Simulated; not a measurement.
# ScN2C2S2, Hartree-Fock: a self-consistent calculation at fixed positions

Program: an electronic-structure code (development build), plane waves with its own PAW datasets. The cell is a known structure type with other elements put in, then strained and with its atoms displaced. It was generated, and needn't be a real material.

## Input

Lengths are in Å, energies in eV and positions fractional. Keys for the starting density, mixing and convergence are left out.

```yaml
crystal:
  lattice:
    - [0.012325, 3.912594, 0.006169]
    - [5.461358, -1.939096, 0.014697]
    - [1.640861, -0.004303, -6.050729]
  atoms:
    - { symbol: Sc, position: [0.01175, 0.997428, 0.974924] }
    - { symbol: "N", position: [0.861494, 0.711178, 0.827158] }
    - { symbol: "N", position: [0.178864, 0.289221, 0.169494] }
    - { symbol: C, position: [0.762421, 0.522634, 0.776035] }
    - { symbol: C, position: [0.240607, 0.500855, 0.193173] }
    - { symbol: S, position: [0.627559, 0.234031, 0.743846] }
    - { symbol: S, position: [0.349458, 0.738852, 0.276159] }
kpoints:
  mp_grid: { grid: [3, 2, 2], shift: [0, 0, 0] }
magnetization:
  spin_polarized: false
scf:
  occupations: { method: fermi_dirac }
hamiltonian:
  pseudopotentials: { kind: paw }
  xc: hf
basis:
  ecutwfc: 420
```

## Result

The hybrid ran on the mesh above. Its free energy and density were then corrected to a 5×4×3 mesh, by adding the change that a PBE run showed between the two meshes.

- Free energy: -5137.1653 eV per cell, -733.8808 eV per atom (its zero depends on the PAW datasets)
- Valence electrons: 41
- k-points at the start of the run: 8
- Spin: not polarised

Electrons near each atom are the smooth valence density's integral over a sphere (radii in Å: Sc 1.40, N 1.02, C 1.06, S 1.32). The spheres may overlap, only waves up to 11 Å⁻¹ are summed, and the values aren't ionic charges.

| Atom | Electrons |
|---|---|
| Sc 1 | 9.51 |
| N 2 | 5.52 |
| N 3 | 5.31 |
| C 4 | 4.87 |
| C 5 | 4.85 |
| S 6 | 5.84 |
| S 7 | 5.98 |

Long-wave Fourier components of the smooth valence density, as its integral over the cell times exp(-iG·r), in electrons:

| h k l | d, Å | Re | Im |
|---|---|---|---|
| 0 0 1 | 6.056 | 14.0 | 1.70 |
| 0 1 0 | 5.282 | 0.26 | 0.54 |
| 0 1 1 | 4.615 | 6.04 | 1.50 |
| 1 0 0 | 3.677 | 7.32 | -1.36 |
| 1 -1 0 | 3.661 | 7.14 | -1.23 |
| 0 1 -1 | 3.551 | 5.19 | -1.90 |
| 1 0 1 | 3.272 | -5.59 | 0.52 |
| 1 -1 -1 | 3.270 | -3.72 | -1.38 |
| 1 0 -1 | 3.028 | 21.6 | -2.27 |
| 0 0 2 | 3.028 | -6.58 | 1.83 |
| 1 -1 1 | 3.012 | 20.4 | 0.10 |
| 0 1 2 | 2.980 | 3.61 | 2.29 |
| 0 2 1 | 2.689 | 7.60 | 1.06 |
| 0 2 0 | 2.641 | -0.61 | -1.15 |

This state isn't known to be the ground state.
